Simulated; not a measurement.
# Sr2AgAs2, PBE: a self-consistent calculation at fixed positions

Program: an electronic-structure code (development build), plane waves with its own PAW datasets. The cell is a crystal's, with a point defect. It was generated, and needn't be a real material.

## Input

Lengths are in Å, energies in eV and positions fractional. Keys for the starting density, mixing and convergence are left out.

```yaml
crystal:
  lattice:
    - [4.416148, 0.011853, 0.062142]
    - [-2.197809, 3.819811, -0.061161]
    - [0.113759, -0.063606, 8.231226]
  atoms:
    - { symbol: Sr, position: [0.006926, 0.002333, 0.000209] }
    - { symbol: Sr, position: [0.997841, 0.002958, 0.493441] }
    - { symbol: Ag, position: [0.671228, 0.327129, 0.246745] }
    - { symbol: As, position: [0.347968, 0.668707, 0.249969] }
    - { symbol: As, position: [0.660859, 0.330397, 0.739742] }
kpoints:
  mp_grid: { grid: [5, 5, 3], shift: [0.5, 0.5, 0.5] }
magnetization:
  spin_polarized: false
scf:
  occupations: { method: gaussian, width: 0.2288 }
  lower_state_search: "off"
hamiltonian:
  pseudopotentials: { kind: paw }
  xc: pbe
basis:
  ecutwfc: 420
```

## Result

- Free energy: -24394.9554 eV per cell, -4878.9911 eV per atom (its zero depends on the PAW datasets)
- Energy extrapolated to zero smearing: -24394.9131 eV per cell
- Valence electrons: 69
- k-points at the start of the run: 38
- Spin: not polarised

Electrons near each atom are the smooth valence density's integral over a sphere (radii in Å: Sr 1.40, Ag 1.40, As 1.40). The spheres may overlap, only waves up to 11 Å⁻¹ are summed, and the values aren't ionic charges.

| Atom | Electrons |
|---|---|
| Sr 1 | 8.03 |
| Sr 2 | 8.05 |
| Ag 3 | 18.26 |
| As 4 | 14.25 |
| As 5 | 13.87 |

Long-wave Fourier components of the smooth valence density, as its integral over the cell times exp(-iG·r), in electrons:

| h k l | d, Å | Re | Im |
|---|---|---|---|
| 0 0 1 | 8.228 | -0.55 | -18.2 |
| 0 0 2 | 4.114 | -26.5 | -1.67 |
| 1 0 0 | 3.833 | -8.06 | 13.0 |
| 0 1 0 | 3.825 | -6.33 | -13.1 |
| 1 -1 0 | 3.814 | -6.99 | -11.7 |
| 1 -1 1 | 3.504 | 8.35 | 6.98 |
| 1 0 1 | 3.497 | -5.93 | 6.24 |
| 0 1 -1 | 3.490 | -6.81 | -5.91 |
| 1 0 -1 | 3.453 | 6.33 | -7.51 |
| 0 1 1 | 3.448 | 7.16 | 6.65 |
| 1 -1 -1 | 3.419 | -7.83 | -6.77 |
| 1 -1 2 | 2.843 | 22.7 | 10.9 |
| 1 0 2 | 2.828 | 26.4 | -9.64 |
| 0 1 -2 | 2.824 | 25.0 | 9.21 |

This state isn't known to be the ground state.
